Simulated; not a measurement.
# O4Bi2IEr, r2SCAN: a self-consistent calculation at fixed positions

Program: an electronic-structure code (development build), plane waves with its own PAW datasets. The cell is a slab in vacuum. It was generated, and needn't be a real material.

## Input

Lengths are in Å, energies in eV and positions fractional. Keys for the starting density, mixing and convergence are left out.

```yaml
crystal:
  lattice:
    - [3.727613, 0.0, 0.0]
    - [0.024359, 9.199092, 0.0]
    - [0.0, 0.0, 16.35611]
  atoms:
    - { symbol: O, position: [0.481181, 0.160932, 0.051619] }
    - { symbol: O, position: [0.008464, 0.14302, 0.170589] }
    - { symbol: O, position: [0.511355, 0.881348, 0.047356] }
    - { symbol: O, position: [0.035491, 0.855275, 0.158201] }
    - { symbol: Bi, position: [0.498416, 0.235734, 0.172909] }
    - { symbol: Bi, position: [0.459268, 0.756097, 0.170304] }
    - { symbol: I, position: [0.024473, 0.497728, 0.064593] }
    - { symbol: Er, position: [0.968414, 0.011323, 0.0686] }
kpoints:
  mp_grid: { grid: [5, 2, 1], shift: [0.5, 0.0, 0.0] }
magnetization:
  spin_polarized: true
scf:
  occupations: { method: fermi_dirac }
hamiltonian:
  pseudopotentials: { kind: paw }
  xc: r2scan
basis:
  ecutwfc: 500
```

## Result

- Free energy: -46724.3707 eV per cell, -5840.5463 eV per atom (its zero depends on the PAW datasets)
- Energy extrapolated to zero smearing: -46724.3704 eV per cell
- Valence electrons: 93
- k-points at the start of the run: 6
- Spin: collinear
- Total spin moment of the cell: about 3.0 μB

Electrons near each atom are the smooth valence density's integral over a sphere (radii in Å: O 0.95, Bi 1.40, I 1.40, Er 1.40). The spheres may overlap, only waves up to 11 Å⁻¹ are summed, and the values aren't ionic charges. The spin moments are the program's own, from other spheres that don't overlap.

| Atom | Electrons | Spin moment, μB |
|---|---|---|
| O 1 | 5.67 | 0.01 |
| O 2 | 5.88 | 0.00 |
| O 3 | 5.66 | 0.01 |
| O 4 | 5.93 | 0.00 |
| Bi 5 | 13.00 | 0.00 |
| Bi 6 | 13.06 | 0.00 |
| I 7 | 15.06 | 0.00 |
| Er 8 | 20.28 | 2.92 |

Long-wave Fourier components of the smooth valence density, as its integral over the cell times exp(-iG·r), in electrons:

| h k l | d, Å | Re | Im |
|---|---|---|---|
| 0 0 1 | 16.356 | 66.3 | -55.0 |
| 0 1 0 | 9.199 | 21.0 | -2.61 |
| 0 0 2 | 8.178 | 13.4 | -66.4 |
| 0 1 1 | 8.018 | 14.1 | -14.1 |
| 0 1 -1 | 8.018 | 16.8 | 10.4 |
| 0 1 2 | 6.112 | 2.69 | -16.3 |
| 0 1 -2 | 6.112 | 5.35 | 14.8 |
| 0 0 3 | 5.452 | -17.9 | -38.8 |
| 0 1 3 | 4.690 | -4.42 | -11.0 |
| 0 1 -3 | 4.690 | -2.81 | 9.50 |
| 0 2 0 | 4.599 | 4.74 | -2.69 |
| 0 2 1 | 4.428 | 12.5 | 7.42 |
| 0 2 -1 | 4.428 | 16.6 | -10.4 |
| 0 0 4 | 4.089 | -13.4 | -12.0 |

This state isn't known to be the ground state. An open f shell has many self-consistent states, and a run often ends in a higher one.
